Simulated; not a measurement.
# SbI2, a composed functional: a self-consistent calculation at fixed positions

Program: an electronic-structure code (development build), plane waves with its own PAW datasets. The cell is disordered. It was generated, and needn't be a real material.

## Input

Lengths are in Å, energies in eV and positions fractional. Keys for the starting density, mixing and convergence are left out.

```yaml
crystal:
  lattice:
    - [4.650957, -0.328611, 0.133755]
    - [-0.193989, 5.475622, 0.00597]
    - [-0.883421, -0.038087, 4.76541]
  atoms:
    - { symbol: Sb, position: [0.346457, 0.897964, 0.66895] }
    - { symbol: I, position: [0.792027, 0.449451, 0.697941] }
    - { symbol: I, position: [0.305627, 0.325653, 0.164826] }
kpoints:
  mp_grid: { grid: [4, 4, 4], shift: [0.0, 0.5, 0.5] }
magnetization:
  spin_polarized: false
scf:
  occupations: { method: fermi_dirac, width: 0.1163 }
  lower_state_search: "off"
hamiltonian:
  pseudopotentials: { kind: paw }
  xc: { exchange: r2scan, correlation: pbe }
basis:
  ecutwfc: 500
```

## Result

- Free energy: -21551.7229 eV per cell, -7183.9076 eV per atom (its zero depends on the PAW datasets)
- Energy extrapolated to zero smearing: -21551.6555 eV per cell
- Valence electrons: 49
- k-points at the start of the run: 32
- Spin: not polarised

Electrons near each atom are the smooth valence density's integral over a sphere (radii in Å: Sb 1.40, I 1.40). The spheres may overlap, only waves up to 11 Å⁻¹ are summed, and the values aren't ionic charges.

| Atom | Electrons |
|---|---|
| Sb 1 | 12.71 |
| I 2 | 15.00 |
| I 3 | 15.00 |

Long-wave Fourier components of the smooth valence density, as its integral over the cell times exp(-iG·r), in electrons:

| h k l | d, Å | Re | Im |
|---|---|---|---|
| 0 1 0 | 5.448 | -10.1 | -9.70 |
| 0 0 1 | 4.789 | -3.11 | 11.3 |
| 1 0 0 | 4.583 | -7.55 | -8.99 |
| 1 -1 0 | 3.708 | -4.46 | -11.7 |
| 0 1 -1 | 3.627 | 7.68 | -8.22 |
| 1 0 -1 | 3.599 | 12.5 | -6.40 |
| 0 1 1 | 3.567 | -13.7 | -5.81 |
| 1 1 0 | 3.336 | -6.54 | -12.4 |
| 1 -1 -1 | 3.107 | -0.56 | 26.5 |
| 1 0 1 | 3.083 | -11.6 | -3.44 |
| 1 1 -1 | 2.909 | -26.5 | 4.51 |
| 1 -1 1 | 2.783 | 21.0 | -15.4 |
| 0 2 0 | 2.724 | 4.39 | 20.7 |
| 1 1 1 | 2.592 | 17.3 | 15.7 |

This state isn't known to be the ground state.
